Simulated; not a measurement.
# Gd4Al4O8, PBE: a self-consistent calculation at fixed positions

Program: an electronic-structure code (development build), plane waves with its own PAW datasets. The cell is a known structure type with other elements put in, then strained and with its atoms displaced. It was generated, and needn't be a real material.

## Input

Lengths are in Å, energies in eV and positions fractional. Keys for the starting density, mixing and convergence are left out.

```yaml
crystal:
  lattice:
    - [5.93627, 0.126936, 0.022709]
    - [0.126936, 5.665927, -0.198929]
    - [0.027734, -0.242949, 7.198576]
  atoms:
    - { symbol: Gd, position: [0.817871, 0.804844, 0.991732] }
    - { symbol: Gd, position: [0.707044, 0.327932, 0.252881] }
    - { symbol: Gd, position: [0.191777, 0.198122, 0.509045] }
    - { symbol: Gd, position: [0.309982, 0.704253, 0.755356] }
    - { symbol: Al, position: [0.189721, 0.173037, 0.002414] }
    - { symbol: Al, position: [0.302805, 0.677006, 0.270308] }
    - { symbol: Al, position: [0.807528, 0.832409, 0.494358] }
    - { symbol: Al, position: [0.678165, 0.346352, 0.747345] }
    - { symbol: O, position: [0.31863, 0.302495, 0.7836] }
    - { symbol: O, position: [0.205941, 0.852082, 0.033322] }
    - { symbol: O, position: [0.663619, 0.70452, 0.276954] }
    - { symbol: O, position: [0.78807, 0.157059, 0.52382] }
    - { symbol: O, position: [0.827712, 0.201125, 0.964136] }
    - { symbol: O, position: [0.713413, 0.689018, 0.732059] }
    - { symbol: O, position: [0.163139, 0.770287, 0.458975] }
    - { symbol: O, position: [0.277971, 0.348498, 0.221189] }
kpoints:
  mp_grid: { grid: [3, 3, 3], shift: [0.5, 0.5, 0.0] }
magnetization:
  spin_polarized: false
scf:
  occupations: { method: fermi_dirac }
  lower_state_search: "off"
hamiltonian:
  pseudopotentials: { kind: paw }
  xc: pbe
basis:
  ecutwfc: 420
```

## Result

- Free energy: -44004.9435 eV per cell, -2750.3090 eV per atom (its zero depends on the PAW datasets)
- Energy extrapolated to zero smearing: -44003.3977 eV per cell
- Valence electrons: 132
- k-points at the start of the run: 14
- Spin: not polarised

Electrons near each atom are the smooth valence density's integral over a sphere (radii in Å: Gd 1.40, Al 1.40, O 0.95). The spheres may overlap, only waves up to 11 Å⁻¹ are summed, and the values aren't ionic charges.

| Atom | Electrons |
|---|---|
| Gd 1 | 16.24 |
| Gd 2 | 16.16 |
| Gd 3 | 16.09 |
| Gd 4 | 16.15 |
| Al 5 | 2.84 |
| Al 6 | 3.41 |
| Al 7 | 2.75 |
| Al 8 | 2.46 |
| O 9 | 5.71 |
| O 10 | 5.75 |
| O 11 | 5.73 |
| O 12 | 5.76 |
| O 13 | 5.68 |
| O 14 | 5.76 |
| O 15 | 5.81 |
| O 16 | 5.74 |

Long-wave Fourier components of the smooth valence density, as its integral over the cell times exp(-iG·r), in electrons:

| h k l | d, Å | Re | Im |
|---|---|---|---|
| 0 0 1 | 7.185 | 0.55 | 1.18 |
| 1 0 0 | 5.932 | 2.89 | -0.04 |
| 0 1 0 | 5.652 | -1.48 | 1.89 |
| 0 1 -1 | 4.599 | 19.4 | 15.9 |
| 1 0 1 | 4.597 | 19.5 | 17.1 |
| 1 0 -1 | 4.552 | -18.0 | 19.1 |
| 0 1 1 | 4.300 | -16.9 | 22.7 |
| 1 1 0 | 4.185 | 11.8 | -1.78 |
| 1 -1 0 | 4.004 | 12.8 | 0.73 |
| 1 1 -1 | 3.688 | 2.47 | 13.0 |
| 0 0 2 | 3.593 | -0.64 | 3.37 |
| 1 -1 1 | 3.584 | -11.7 | -0.58 |
| 1 1 1 | 3.549 | -1.22 | 9.13 |
| 1 -1 -1 | 3.418 | 13.7 | -3.70 |

This state isn't known to be the ground state.
